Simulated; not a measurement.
# IrBi, PBE with spin-orbit coupling: a self-consistent calculation at fixed positions

Program: an electronic-structure code (development build), plane waves with its own PAW datasets. The cell is a known structure type with other elements put in, then strained and with its atoms displaced. It was generated, and needn't be a real material.

## Input

Lengths are in Å, energies in eV and positions fractional. Keys for the starting density, mixing and convergence are left out.

```yaml
crystal:
  lattice:
    - [3.861359, -0.019229, -0.027705]
    - [-0.019229, 3.754716, -0.049793]
    - [-0.027705, -0.049793, 3.804133]
  atoms:
    - { symbol: Ir, position: [0.984002, 0.977288, 0.983234] }
    - { symbol: Bi, position: [0.510435, 0.49642, 0.48389] }
kpoints:
  mp_grid: { grid: [5, 5, 5], shift: [0.0, 0.0, 0.5] }
magnetization:
  noncollinear: true
  spin_orbit: true
scf:
  occupations: { method: fermi_dirac }
hamiltonian:
  pseudopotentials: { kind: paw_fr }
  xc: pbe
basis:
  ecutwfc: 420
```

## Result

- Free energy: -24403.3486 eV per cell, -12201.6743 eV per atom (its zero depends on the PAW datasets)
- Energy extrapolated to zero smearing: -24403.3147 eV per cell
- Valence electrons: 32
- k-points at the start of the run: 63
- Spin: spinor wavefunctions, with every site's spin moment under 0.01 μB

Electrons near each atom are the smooth valence density's integral over a sphere (radii in Å: Ir 1.40, Bi 1.40). The spheres may overlap, only waves up to 11 Å⁻¹ are summed, and the values aren't ionic charges.

| Atom | Electrons |
|---|---|
| Ir 1 | 15.44 |
| Bi 2 | 12.65 |

Long-wave Fourier components of the smooth valence density, as its integral over the cell times exp(-iG·r), in electrons:

| h k l | d, Å | Re | Im |
|---|---|---|---|
| 1 0 0 | 3.861 | 2.27 | 1.88 |
| 0 0 1 | 3.803 | 2.28 | 0.28 |
| 0 1 0 | 3.754 | 2.17 | 1.49 |
| 1 0 -1 | 2.729 | 15.9 | -1.20 |
| 0 1 -1 | 2.708 | 15.8 | -0.21 |
| 1 -1 0 | 2.705 | 15.8 | -0.98 |
| 1 0 1 | 2.690 | 15.5 | 2.06 |
| 1 1 0 | 2.678 | 15.4 | 1.84 |
| 0 1 1 | 2.637 | 15.0 | 2.96 |
| 1 1 -1 | 2.220 | 1.47 | 1.69 |
| 1 -1 1 | 2.214 | 1.46 | 0.36 |
| 1 -1 -1 | 2.195 | 1.48 | 0.00 |
| 1 1 1 | 2.160 | 1.06 | 1.91 |
| 2 0 0 | 1.930 | 9.31 | 0.54 |

This state isn't known to be the ground state.
